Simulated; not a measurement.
# Ge2, PBE: a self-consistent calculation at fixed positions

Program: an electronic-structure code (development build), plane waves with its own PAW datasets. The system is an isolated atom, molecule or cluster in a periodic box.

## Input

Lengths are in Å, energies in eV and positions fractional. Keys for the starting density, mixing and convergence are left out.

```yaml
crystal:
  lattice:
    - [12.199231, 0.0, 0.0]
    - [0.0, 12.199231, 0.0]
    - [0.0, 0.0, 12.199231]
  atoms:
    - { symbol: Ge, position: [0.5, 0.5, 0.41381316], spin: 1.0 }
    - { symbol: Ge, position: [0.5, 0.5, 0.58618684], spin: 1.0 }
kpoints:
  mp_grid: { grid: [1, 1, 1], shift: [0.0, 0.0, 0.0] }
magnetization:
  spin_polarized: true
scf:
  occupations: { method: fermi_dirac }
hamiltonian:
  pseudopotentials: { kind: paw }
  xc: pbe
basis:
  ecutwfc: 420
```

## Result

- Free energy: -8585.3358 eV per cell, -4292.6679 eV per atom (its zero depends on the PAW datasets)
- Energy extrapolated to zero smearing: -8585.2596 eV per cell
- Valence electrons: 28
- k-points at the start of the run: 1
- Spin: collinear
- Total spin moment of the cell: about 2.0 μB

Electrons near each atom are the smooth valence density's integral over a sphere (radii in Å: Ge 1.40). The spheres may overlap, only waves up to 11 Å⁻¹ are summed, and the values aren't ionic charges. The spin moments are the program's own, from other spheres that don't overlap.

| Atom | Electrons | Spin moment, μB |
|---|---|---|
| Ge 1 | 12.81 | 0.22 |
| Ge 2 | 12.81 | 0.22 |

Long-wave Fourier components of the smooth valence density, as its integral over the cell times exp(-iG·r), in electrons:

| h k l | d, Å | Re | Im |
|---|---|---|---|
| 0 0 1 | 12.199 | -23.3 | 0.00 |
| 0 1 0 | 12.199 | -27.2 | 0.00 |
| 1 0 0 | 12.199 | -27.2 | 0.00 |
| 0 1 1 | 8.626 | 22.6 | 0.00 |
| 0 1 -1 | 8.626 | 22.6 | 0.00 |
| 1 0 1 | 8.626 | 22.6 | 0.00 |
| 1 0 -1 | 8.626 | 22.6 | 0.00 |
| 1 1 0 | 8.626 | 26.4 | 0.00 |
| 1 -1 0 | 8.626 | 26.4 | 0.00 |
| 1 1 1 | 7.043 | -22.0 | 0.00 |
| 1 1 -1 | 7.043 | -22.0 | 0.00 |
| 1 -1 1 | 7.043 | -22.0 | 0.00 |
| 1 -1 -1 | 7.043 | -22.0 | 0.00 |
| 0 0 2 | 6.100 | 11.9 | 0.00 |

This state isn't known to be the ground state.
